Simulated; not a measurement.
# Mn4Co4Si4, PBEsol: a self-consistent calculation at fixed positions

Program: an electronic-structure code (development build), plane waves with its own PAW datasets. The cell is a slab in vacuum. It was generated, and needn't be a real material.

## Input

Lengths are in Å, energies in eV and positions fractional. Keys for the starting density, mixing and convergence are left out.

```yaml
crystal:
  lattice:
    - [3.778125, 0.0, 0.0]
    - [0.084132, -5.888369, 0.0]
    - [0.0, 0.0, 14.941348]
  atoms:
    - { symbol: Mn, position: [0.261236, 0.987731, 0.081321] }
    - { symbol: Mn, position: [0.715131, 0.523821, 0.319443] }
    - { symbol: Mn, position: [0.248397, 0.489859, 0.150965] }
    - { symbol: Mn, position: [0.739215, 0.02981, 0.389229] }
    - { symbol: Co, position: [0.242455, 0.195555, 0.269714] }
    - { symbol: Co, position: [0.718407, 0.311721, 0.032183] }
    - { symbol: Co, position: [0.24069, 0.683799, 0.442204] }
    - { symbol: Co, position: [0.747754, 0.819934, 0.206939] }
    - { symbol: Si, position: [0.272253, 0.769673, 0.293996] }
    - { symbol: Si, position: [0.71608, 0.736785, 0.051934] }
    - { symbol: Si, position: [0.219326, 0.288962, 0.41455] }
    - { symbol: Si, position: [0.740483, 0.236612, 0.180559] }
kpoints:
  mp_grid: { grid: [5, 3, 1], shift: [0.0, 0.5, 0.0] }
magnetization:
  spin_polarized: false
scf:
  occupations: { method: fermi_dirac, width: 0.0332 }
  lower_state_search: "off"
hamiltonian:
  pseudopotentials: { kind: paw }
  xc: pbesol
basis:
  ecutwfc: 420
```

## Result

- Free energy: -38323.6705 eV per cell, -3193.6392 eV per atom (its zero depends on the PAW datasets)
- Energy extrapolated to zero smearing: -38323.6014 eV per cell
- Valence electrons: 144
- k-points at the start of the run: 8
- Spin: not polarised

Electrons near each atom are the smooth valence density's integral over a sphere (radii in Å: Mn 1.40, Co 1.39, Si 1.40). The spheres may overlap, only waves up to 11 Å⁻¹ are summed, and the values aren't ionic charges.

| Atom | Electrons |
|---|---|
| Mn 1 | 14.30 |
| Mn 2 | 14.56 |
| Mn 3 | 14.43 |
| Mn 4 | 14.24 |
| Co 5 | 17.00 |
| Co 6 | 16.37 |
| Co 7 | 16.40 |
| Co 8 | 16.95 |
| Si 9 | 3.81 |
| Si 10 | 3.30 |
| Si 11 | 3.43 |
| Si 12 | 3.73 |

Long-wave Fourier components of the smooth valence density, as the integral over the cell of the density times exp(-iG·r), in electrons:

| h k l | d, Å | Re | Im |
|---|---|---|---|
| 0 0 1 | 14.941 | 7.97 | -94.4 |
| 0 0 2 | 7.471 | -7.10 | -0.59 |
| 0 1 0 | 5.888 | -0.77 | -1.02 |
| 0 1 1 | 5.478 | 1.81 | -17.3 |
| 0 1 -1 | 5.478 | 0.12 | -16.7 |
| 0 0 3 | 4.980 | 7.92 | -24.4 |
| 0 1 2 | 4.625 | -2.56 | -1.39 |
| 0 1 -2 | 4.625 | 3.08 | -0.69 |
| 0 1 3 | 3.803 | 6.53 | -29.0 |
| 0 1 -3 | 3.803 | -3.08 | -20.9 |
| 1 0 0 | 3.778 | -6.02 | -0.54 |
| 0 0 4 | 3.735 | 2.03 | -1.51 |
| 1 0 1 | 3.663 | -3.50 | 8.22 |
| 1 0 -1 | 3.663 | -2.79 | 1.77 |

This state isn't known to be the ground state. Spin polarisation was switched off, and a magnetic state may lie much lower.
